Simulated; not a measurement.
# Yb2, r2SCAN: a self-consistent calculation at fixed positions

Program: an electronic-structure code (development build), plane waves with its own PAW datasets. The cell is a known structure type with other elements put in, at an estimated volume. It was generated, and needn't be a real material.

## Input

Lengths are in Å, energies in eV and positions fractional. Keys for the starting density, mixing and convergence are left out.

```yaml
crystal:
  lattice:
    - [0.0, 3.828022, 0.0]
    - [1.914011, -1.914011, 1.914011]
    - [-3.828022, 0.0, 3.828022]
  atoms:
    - { symbol: Yb, position: [0.0, 0.0, 0.0], spin: 1.0 }
    - { symbol: Yb, position: [0.5, 0.0, 0.5], spin: 1.0 }
kpoints:
  mp_grid: { grid: [6, 7, 4], shift: [0.0, 0.0, 0.0] }
magnetization:
  spin_polarized: true
scf:
  occupations: { method: fermi_dirac, width: 0.0595 }
hamiltonian:
  pseudopotentials: { kind: paw }
  xc: r2scan
basis:
  ecutwfc: 500
```

## Result

- Free energy: -27611.5604 eV per cell, -13805.7802 eV per atom (its zero depends on the PAW datasets)
- Energy extrapolated to zero smearing: -27611.5429 eV per cell
- Valence electrons: 48
- k-points at the start of the run: 66
- Spin: collinear, with every site's spin moment under 0.01 μB

Electrons near each atom are the smooth valence density's integral over a sphere (radii in Å: Yb 1.40). The spheres may overlap, only waves up to 11 Å⁻¹ are summed, and the values aren't ionic charges.

| Atom | Electrons |
|---|---|
| Yb 1 | 22.13 |
| Yb 2 | 22.13 |

Long-wave Fourier components of the smooth valence density, as its integral over the cell times exp(-iG·r), in electrons:

| h k l | d, Å | Re | Im |
|---|---|---|---|
| 0 0 2 | 2.707 | 30.8 | 0.00 |
| 0 1 0 | 2.707 | 30.8 | 0.00 |
| 1 0 1 | 2.707 | 30.8 | 0.00 |
| 1 0 -1 | 2.707 | 30.8 | 0.00 |
| 1 -1 1 | 2.707 | 30.8 | 0.00 |
| 1 -1 -1 | 2.707 | 30.8 | 0.00 |
| 0 1 2 | 1.914 | 22.9 | 0.00 |
| 0 1 -2 | 1.914 | 22.9 | 0.00 |
| 2 -1 0 | 1.914 | 22.9 | 0.00 |
| 1 0 3 | 1.563 | 17.1 | 0.00 |
| 1 0 -3 | 1.563 | 17.1 | 0.00 |
| 1 1 1 | 1.563 | 17.1 | 0.00 |
| 1 1 -1 | 1.563 | 17.1 | 0.00 |
| 1 -2 1 | 1.563 | 17.1 | 0.00 |

This state isn't known to be the ground state.
